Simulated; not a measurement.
# Ge8Zn8P16, a composed functional: a self-consistent calculation at fixed positions

Program: an electronic-structure code (development build), plane waves with its own PAW datasets. The cell is a slab in vacuum. It was generated, and needn't be a real material.

## Input

Lengths are in Å, energies in eV and positions fractional. Keys for the starting density, mixing and convergence are left out.

```yaml
crystal:
  lattice:
    - [6.791417, 0.0, 0.0]
    - [2.265911, -5.114777, 0.0]
    - [0.0, 0.0, 30.691676]
  atoms:
    - { symbol: Ge, position: [0.068292, 0.469747, 0.031541] }
    - { symbol: Ge, position: [0.475809, 0.289587, 0.192823] }
    - { symbol: Ge, position: [0.862248, 0.098878, 0.357707] }
    - { symbol: Ge, position: [0.242792, 0.920254, 0.524546] }
    - { symbol: Ge, position: [0.871276, 0.579305, 0.153222] }
    - { symbol: Ge, position: [0.273162, 0.383102, 0.317891] }
    - { symbol: Ge, position: [0.643128, 0.237454, 0.483604] }
    - { symbol: Ge, position: [0.043367, 0.048973, 0.646173] }
    - { symbol: Zn, position: [0.26083, 0.879457, 0.111236] }
    - { symbol: Zn, position: [0.657183, 0.696216, 0.277551] }
    - { symbol: Zn, position: [0.05263, 0.523382, 0.441719] }
    - { symbol: Zn, position: [0.44481, 0.353111, 0.602994] }
    - { symbol: Zn, position: [0.671089, 0.16937, 0.071681] }
    - { symbol: Zn, position: [0.071327, 0.994723, 0.236332] }
    - { symbol: Zn, position: [0.456173, 0.802047, 0.400979] }
    - { symbol: Zn, position: [0.854044, 0.623022, 0.564833] }
    - { symbol: P, position: [0.774642, 0.377774, 0.008777] }
    - { symbol: P, position: [0.165853, 0.191303, 0.176019] }
    - { symbol: P, position: [0.564658, 0.009381, 0.337758] }
    - { symbol: P, position: [0.9473, 0.841505, 0.501734] }
    - { symbol: P, position: [0.347323, 0.07336, 0.048895] }
    - { symbol: P, position: [0.764469, 0.883347, 0.213572] }
    - { symbol: P, position: [0.154832, 0.705339, 0.377249] }
    - { symbol: P, position: [0.550736, 0.532176, 0.542166] }
    - { symbol: P, position: [0.977745, 0.762199, 0.091396] }
    - { symbol: P, position: [0.357607, 0.575293, 0.256636] }
    - { symbol: P, position: [0.764699, 0.402245, 0.419811] }
    - { symbol: P, position: [0.145251, 0.215307, 0.58339] }
    - { symbol: P, position: [0.572464, 0.483085, 0.135188] }
    - { symbol: P, position: [0.972269, 0.286324, 0.301227] }
    - { symbol: P, position: [0.362189, 0.111983, 0.464154] }
    - { symbol: P, position: [0.758467, 0.932241, 0.628184] }
kpoints:
  mp_grid: { grid: [3, 4, 1], shift: [0.0, 0.0, 0.0] }
magnetization:
  spin_polarized: false
scf:
  occupations: { method: fermi_dirac, width: 0.0406 }
  lower_state_search: "off"
hamiltonian:
  pseudopotentials: { kind: paw }
  xc: { exchange: r2scan, correlation: pbesol }
basis:
  ecutwfc: 500
```

## Result

- Free energy: -73298.5312 eV per cell, -2290.5791 eV per atom (its zero depends on the PAW datasets)
- Energy extrapolated to zero smearing: -73298.4981 eV per cell
- Valence electrons: 288
- k-points at the start of the run: 7
- Spin: not polarised

Electrons near each atom are the smooth valence density's integral over a sphere (radii in Å: Ge 1.40, Zn 1.40, P 1.39). The spheres may overlap, only waves up to 11 Å⁻¹ are summed, and the values aren't ionic charges.

| Atom | Electrons |
|---|---|
| Ge 1 | 12.89 |
| Ge 2 | 12.97 |
| Ge 3 | 13.05 |
| Ge 4 | 13.03 |
| Ge 5 | 12.98 |
| Ge 6 | 13.05 |
| Ge 7 | 13.00 |
| Ge 8 | 12.71 |
| Zn 9 | 11.29 |
| Zn 10 | 11.20 |
| Zn 11 | 11.26 |
| Zn 12 | 11.05 |
| Zn 13 | 11.14 |
| Zn 14 | 11.27 |
| Zn 15 | 11.22 |
| Zn 16 | 11.25 |
| P 17 | 4.12 |
| P 18 | 4.54 |
| P 19 | 4.62 |
| P 20 | 4.57 |
| P 21 | 4.36 |
| P 22 | 4.52 |
| P 23 | 4.56 |
| P 24 | 4.63 |
| P 25 | 4.57 |
| P 26 | 4.57 |
| P 27 | 4.53 |
| P 28 | 4.60 |
| P 29 | 4.59 |
| P 30 | 4.61 |
| P 31 | 4.54 |
| P 32 | 4.36 |

Long-wave Fourier components of the smooth valence density, as its integral over the cell times exp(-iG·r), in electrons:

| h k l | d, Å | Re | Im |
|---|---|---|---|
| 0 0 1 | 30.692 | -60.6 | -106 |
| 0 0 2 | 15.346 | 29.2 | -49.1 |
| 0 0 3 | 10.231 | -4.09 | 0.39 |
| 0 0 4 | 7.673 | -13.6 | -26.8 |
| 1 0 0 | 6.209 | 14.4 | -1.66 |
| 0 0 5 | 6.138 | 6.90 | -11.8 |
| 1 0 1 | 6.086 | 5.45 | 8.36 |
| 1 0 -1 | 6.086 | 2.74 | -3.63 |
| 1 0 2 | 5.756 | 2.97 | -7.74 |
| 1 0 -2 | 5.756 | 5.94 | 9.91 |
| 1 0 3 | 5.308 | 18.8 | -6.09 |
| 1 0 -3 | 5.308 | 13.4 | 0.98 |
| 0 0 6 | 5.115 | 6.32 | -2.37 |
| 0 1 0 | 5.115 | -0.07 | -17.4 |

This state isn't known to be the ground state.
